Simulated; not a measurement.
# YNaSe2, PBE: a self-consistent calculation at fixed positions

Program: an electronic-structure code (development build), plane waves with its own PAW datasets. The cell is a known structure type with other elements put in, then strained and with its atoms displaced. It was generated, and needn't be a real material.

## Input

Lengths are in Å, energies in eV and positions fractional. Keys for the starting density, mixing and convergence are left out.

```yaml
crystal:
  lattice:
    - [3.967158, 0.010118, -0.044746]
    - [-1.974817, 3.484631, 0.124488]
    - [-2.05548, 1.355335, 6.956528]
  atoms:
    - { symbol: "Y", position: [0.473897, 0.497818, 0.493608] }
    - { symbol: Na, position: [0.985788, 0.980053, 0.970276] }
    - { symbol: Se, position: [0.263812, 0.771597, 0.731335] }
    - { symbol: Se, position: [0.726894, 0.166469, 0.286351] }
kpoints:
  mp_grid: { grid: [5, 5, 3], shift: [0.5, 0.5, 0.5] }
magnetization:
  spin_polarized: false
scf:
  occupations: { method: fermi_dirac }
  lower_state_search: "off"
hamiltonian:
  pseudopotentials: { kind: paw }
  xc: pbe
basis:
  ecutwfc: 420
```

## Result

- Free energy: -16279.3970 eV per cell, -4069.8492 eV per atom (its zero depends on the PAW datasets)
- Energy extrapolated to zero smearing: -16279.3969 eV per cell
- Valence electrons: 52
- k-points at the start of the run: 38
- Spin: not polarised

Electrons near each atom are the smooth valence density's integral over a sphere (radii in Å: Y 1.40, Na 1.40, Se 1.40). The spheres may overlap, only waves up to 11 Å⁻¹ are summed, and the values aren't ionic charges.

| Atom | Electrons |
|---|---|
| Y 1 | 9.00 |
| Na 2 | 8.29 |
| Se 3 | 15.19 |
| Se 4 | 15.25 |

Long-wave Fourier components of the smooth valence density, as the integral over the cell of the density times exp(-iG·r), in electrons:

| h k l | d, Å | Re | Im |
|---|---|---|---|
| 0 0 1 | 6.890 | -6.15 | 1.47 |
| 0 0 2 | 3.445 | -9.72 | 5.55 |
| 1 -1 -1 | 3.418 | -0.14 | -2.11 |
| 1 0 0 | 3.414 | -1.72 | -0.44 |
| 0 1 0 | 3.405 | 8.53 | 2.29 |
| 0 1 1 | 3.362 | -10.5 | -0.78 |
| 1 0 -1 | 3.269 | -9.54 | -1.84 |
| 1 -1 0 | 3.217 | -9.63 | 4.32 |
| 1 -1 -2 | 2.928 | 32.5 | -3.43 |
| 1 0 1 | 2.885 | 32.5 | 2.23 |
| 0 1 -1 | 2.815 | 29.0 | 4.03 |
| 0 1 2 | 2.744 | 1.25 | 2.67 |
| 1 0 -2 | 2.640 | 10.4 | -0.90 |
| 1 -1 1 | 2.583 | 9.13 | -1.54 |

This state isn't known to be the ground state.
